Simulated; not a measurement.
# K4O4Ag4, PBE: a self-consistent calculation at fixed positions

Program: an electronic-structure code (development build), plane waves with its own PAW datasets. The cell is strained, with displaced atoms. It was generated, and needn't be a real material.

## Input

Lengths are in Å, energies in eV and positions fractional. Keys for the starting density, mixing and convergence are left out.

```yaml
crystal:
  lattice:
    - [0.021258, -0.006915, 5.411713]
    - [4.840908, -4.939086, 2.73145]
    - [4.853606, 4.973042, -2.692826]
  atoms:
    - { symbol: K, position: [0.779835, 0.179225, 0.182249] }
    - { symbol: K, position: [0.059817, 0.173936, 0.826557] }
    - { symbol: K, position: [0.771344, 0.818916, 0.816442] }
    - { symbol: K, position: [0.421253, 0.820632, 0.175286] }
    - { symbol: O, position: [0.258204, 0.210621, 0.202959] }
    - { symbol: O, position: [0.545437, 0.205401, 0.78771] }
    - { symbol: O, position: [0.253133, 0.794839, 0.789592] }
    - { symbol: O, position: [0.958571, 0.780843, 0.209043] }
    - { symbol: Ag, position: [0.390062, 0.205, 0.494111] }
    - { symbol: Ag, position: [0.386877, 0.506633, 0.794638] }
    - { symbol: Ag, position: [0.113515, 0.781591, 0.497195] }
    - { symbol: Ag, position: [0.111321, 0.504561, 0.203392] }
kpoints:
  mp_grid: { grid: [4, 3, 3], shift: [0.5, 0.0, 0.0] }
magnetization:
  spin_polarized: false
scf:
  occupations: { method: fermi_dirac }
  lower_state_search: "off"
hamiltonian:
  pseudopotentials: { kind: paw }
  xc: pbe
basis:
  ecutwfc: 420
```

## Result

- Free energy: -38782.4354 eV per cell, -3231.8696 eV per atom (its zero depends on the PAW datasets)
- Energy extrapolated to zero smearing: -38782.4354 eV per cell
- Valence electrons: 136
- k-points at the start of the run: 18
- Spin: not polarised

Electrons near each atom are the smooth valence density's integral over a sphere (radii in Å: K 1.40, O 0.95, Ag 1.40). The spheres may overlap, only waves up to 11 Å⁻¹ are summed, and the values aren't ionic charges.

| Atom | Electrons |
|---|---|
| K 1 | 7.88 |
| K 2 | 7.90 |
| K 3 | 7.89 |
| K 4 | 7.89 |
| O 5 | 5.63 |
| O 6 | 5.59 |
| O 7 | 5.63 |
| O 8 | 5.67 |
| Ag 9 | 18.25 |
| Ag 10 | 18.26 |
| Ag 11 | 18.30 |
| Ag 12 | 18.42 |

Long-wave Fourier components of the smooth valence density, as the integral over the cell of the density times exp(-iG·r), in electrons:

| h k l | d, Å | Re | Im |
|---|---|---|---|
| 0 0 1 | 6.952 | -5.40 | -0.78 |
| 0 1 0 | 6.904 | -7.11 | 1.76 |
| 0 1 -1 | 4.952 | -9.39 | -0.69 |
| 0 1 1 | 4.847 | -10.9 | 0.32 |
| 1 1 -1 | 4.754 | 1.25 | -38.3 |
| 1 0 0 | 4.744 | 2.02 | -41.6 |
| 1 1 0 | 4.741 | 1.40 | 39.3 |
| 1 0 -1 | 4.709 | 2.70 | 37.8 |
| 0 0 2 | 3.476 | -26.8 | 0.70 |
| 0 2 0 | 3.452 | -28.0 | -4.81 |
| 1 0 1 | 3.427 | 0.25 | -6.83 |
| 1 2 -1 | 3.423 | 2.63 | -10.0 |
| 1 1 -2 | 3.422 | -0.71 | -10.2 |
| 1 1 1 | 3.408 | 0.83 | 7.99 |

This state isn't known to be the ground state.
